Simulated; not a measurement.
# CY2AgCl, r2SCAN: a self-consistent calculation at fixed positions

Program: an electronic-structure code (development build), plane waves with its own PAW datasets. The cell is a stack of two films. It was generated, and needn't be a real material.

## Input

Lengths are in Å, energies in eV and positions fractional. Keys for the starting density, mixing and convergence are left out.

```yaml
crystal:
  lattice:
    - [3.839375, -0.033671, -0.003213]
    - [1.890526, 3.322154, -0.028136]
    - [-0.00828, -0.078944, 9.733385]
  atoms:
    - { symbol: C, position: [0.814239, 0.946264, 0.296547] }
    - { symbol: "Y", position: [0.142853, 0.265585, 0.167794] }
    - { symbol: "Y", position: [0.487638, 0.60546, 0.417107] }
    - { symbol: Ag, position: [0.954453, 0.893934, 0.904393] }
    - { symbol: Cl, position: [0.285238, 0.221084, 0.727137] }
kpoints:
  mp_grid: { grid: [5, 5, 2], shift: [0.0, 0.5, 0.0] }
magnetization:
  spin_polarized: false
scf:
  occupations: { method: fermi_dirac }
  lower_state_search: "off"
hamiltonian:
  pseudopotentials: { kind: paw }
  xc: r2scan
basis:
  ecutwfc: 500
```

## Result

- Free energy: -16661.2375 eV per cell, -3332.2475 eV per atom (its zero depends on the PAW datasets)
- Energy extrapolated to zero smearing: -16661.1878 eV per cell
- Valence electrons: 52
- k-points at the start of the run: 26
- Spin: not polarised

Electrons near each atom are the smooth valence density's integral over a sphere (radii in Å: C 1.06, Y 1.40, Ag 1.40, Cl 1.28). The spheres may overlap, only waves up to 11 Å⁻¹ are summed, and the values aren't ionic charges.

| Atom | Electrons |
|---|---|
| C 1 | 3.65 |
| Y 2 | 8.85 |
| Y 3 | 8.87 |
| Ag 4 | 17.89 |
| Cl 5 | 6.17 |

Long-wave Fourier components of the smooth valence density, as its integral over the cell times exp(-iG·r), in electrons:

| h k l | d, Å | Re | Im |
|---|---|---|---|
| 0 0 1 | 9.732 | 9.27 | -0.62 |
| 0 0 2 | 4.866 | -2.53 | 15.5 |
| 1 0 0 | 3.353 | 11.1 | -2.55 |
| 0 1 0 | 3.338 | 8.94 | 3.14 |
| 1 1 0 | 3.303 | 4.01 | 7.63 |
| 0 0 3 | 3.244 | -4.59 | 5.54 |
| 1 0 1 | 3.177 | 16.7 | 6.14 |
| 0 1 -1 | 3.173 | 14.4 | -5.37 |
| 1 0 -1 | 3.164 | 16.9 | -3.84 |
| 0 1 1 | 3.142 | 8.01 | 8.06 |
| 1 1 -1 | 3.137 | 8.27 | 7.04 |
| 1 1 1 | 3.119 | -7.13 | 11.3 |
| 0 1 -2 | 2.774 | 14.3 | 2.17 |
| 1 0 2 | 2.770 | -7.85 | 8.71 |

This state isn't known to be the ground state.
